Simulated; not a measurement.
# Br, a composed functional: a self-consistent calculation at fixed positions

Program: an electronic-structure code (development build), plane waves with its own PAW datasets. The system is an isolated atom, molecule or cluster in a periodic box.

## Input

Lengths are in Å, energies in eV and positions fractional. Keys for the starting density, mixing and convergence are left out.

```yaml
crystal:
  lattice:
    - [8.272791, 0.0, 0.0]
    - [0.0, 11.557037, 0.0]
    - [0.0, 0.0, 9.907477]
  atoms:
    - { symbol: Br, position: [0.491941, 0.239099, 0.671878] }
kpoints:
  mp_grid: { grid: [1, 1, 1], shift: [0.0, 0.0, 0.0] }
magnetization:
  spin_polarized: false
scf:
  occupations: { method: gaussian, width: 0.2148 }
  lower_state_search: "off"
hamiltonian:
  pseudopotentials: { kind: paw }
  xc:
    exchange: { pbe: { weight: 1.0, kappa: 0.752, mu: 0.2404 } }
    correlation: lda
basis:
  ecutwfc: 420
```

## Result

- Free energy: -2831.9439 eV per cell, -2831.9439 eV per atom (its zero depends on the PAW datasets)
- Energy extrapolated to zero smearing: -2831.8301 eV per cell
- Valence electrons: 7
- k-points at the start of the run: 1
- Spin: not polarised

Electrons near each atom are the smooth valence density's integral over a sphere (radii in Å: Br 1.40). The spheres may overlap, only waves up to 11 Å⁻¹ are summed, and the values aren't ionic charges.

| Atom | Electrons |
|---|---|
| Br 1 | 5.70 |

Long-wave Fourier components of the smooth valence density, as its integral over the cell times exp(-iG·r), in electrons:

| h k l | d, Å | Re | Im |
|---|---|---|---|
| 0 1 0 | 11.557 | 0.45 | -6.55 |
| 0 0 1 | 9.908 | -3.02 | 5.66 |
| 1 0 0 | 8.273 | -6.17 | -0.31 |
| 0 1 1 | 7.522 | 5.10 | 3.19 |
| 0 1 -1 | 7.522 | -5.49 | 2.47 |
| 1 1 0 | 6.727 | -0.69 | 5.76 |
| 1 -1 0 | 6.727 | -0.10 | -5.80 |
| 1 0 1 | 6.350 | 2.92 | -4.86 |
| 1 0 -1 | 6.350 | 2.41 | 5.13 |
| 0 2 0 | 5.779 | -5.37 | -0.74 |
| 1 1 1 | 5.565 | -4.36 | -3.05 |
| 1 1 -1 | 5.565 | 4.96 | -1.93 |
| 1 -1 1 | 5.565 | 4.74 | 2.43 |
| 1 -1 -1 | 5.565 | -4.65 | 2.59 |

This state isn't known to be the ground state.
